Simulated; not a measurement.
# ScCo3B2, PBEsol: a self-consistent calculation at fixed positions

Program: an electronic-structure code (development build), plane waves with its own PAW datasets. The cell is strained, with displaced atoms. It was generated, and needn't be a real material.

## Input

Lengths are in Å, energies in eV and positions fractional. Keys for the starting density, mixing and convergence are left out.

```yaml
crystal:
  lattice:
    - [4.847342, -0.055238, -0.017564]
    - [-2.471508, 4.385981, 0.041754]
    - [-0.010695, 0.023183, 2.982202]
  atoms:
    - { symbol: Sc, position: [0.020037, 0.01264, 0.015452] }
    - { symbol: Co, position: [0.49477, 0.986595, 0.542034] }
    - { symbol: Co, position: [0.499826, 0.485184, 0.494235] }
    - { symbol: Co, position: [0.015708, 0.49961, 0.51278] }
    - { symbol: B, position: [0.347393, 0.673018, 0.988103] }
    - { symbol: B, position: [0.669919, 0.324123, 0.006927] }
kpoints:
  mp_grid: { grid: [4, 4, 6], shift: [0.0, 0.0, 0.0] }
magnetization:
  spin_polarized: false
scf:
  occupations: { method: methfessel_paxton, width: 0.0262 }
  lower_state_search: "off"
hamiltonian:
  pseudopotentials: { kind: paw }
  xc: pbesol
basis:
  ecutwfc: 420
```

## Result

- Free energy: -17698.9853 eV per cell, -2949.8309 eV per atom (its zero depends on the PAW datasets)
- Energy extrapolated to zero smearing: -17698.9853 eV per cell
- Valence electrons: 68
- k-points at the start of the run: 52
- Spin: not polarised

Electrons near each atom are the smooth valence density's integral over a sphere (radii in Å: Sc 1.40, Co 1.39, B 1.15). The spheres may overlap, only waves up to 11 Å⁻¹ are summed, and the values aren't ionic charges.

| Atom | Electrons |
|---|---|
| Sc 1 | 9.56 |
| Co 2 | 17.51 |
| Co 3 | 17.45 |
| Co 4 | 17.49 |
| B 5 | 3.19 |
| B 6 | 3.05 |

Long-wave Fourier components of the smooth valence density, as its integral over the cell times exp(-iG·r), in electrons:

| h k l | d, Å | Re | Im |
|---|---|---|---|
| 0 1 0 | 4.357 | -8.34 | -0.83 |
| 1 -1 0 | 4.276 | -8.49 | 0.64 |
| 1 0 0 | 4.196 | -8.67 | -2.83 |
| 0 0 1 | 2.982 | -28.3 | 3.32 |
| 1 -2 0 | 2.516 | -3.97 | 2.54 |
| 0 1 1 | 2.478 | 15.5 | 1.67 |
| 1 1 0 | 2.467 | -4.28 | -0.34 |
| 1 -1 -1 | 2.462 | 15.4 | 3.96 |
| 0 1 -1 | 2.443 | 16.2 | -2.17 |
| 1 0 1 | 2.432 | 15.1 | -1.28 |
| 1 -1 1 | 2.430 | 14.4 | -5.57 |
| 1 0 -1 | 2.429 | 14.7 | 3.02 |
| 2 -1 0 | 2.423 | -4.10 | 1.94 |
| 0 2 0 | 2.179 | 34.0 | 2.94 |

This state isn't known to be the ground state.
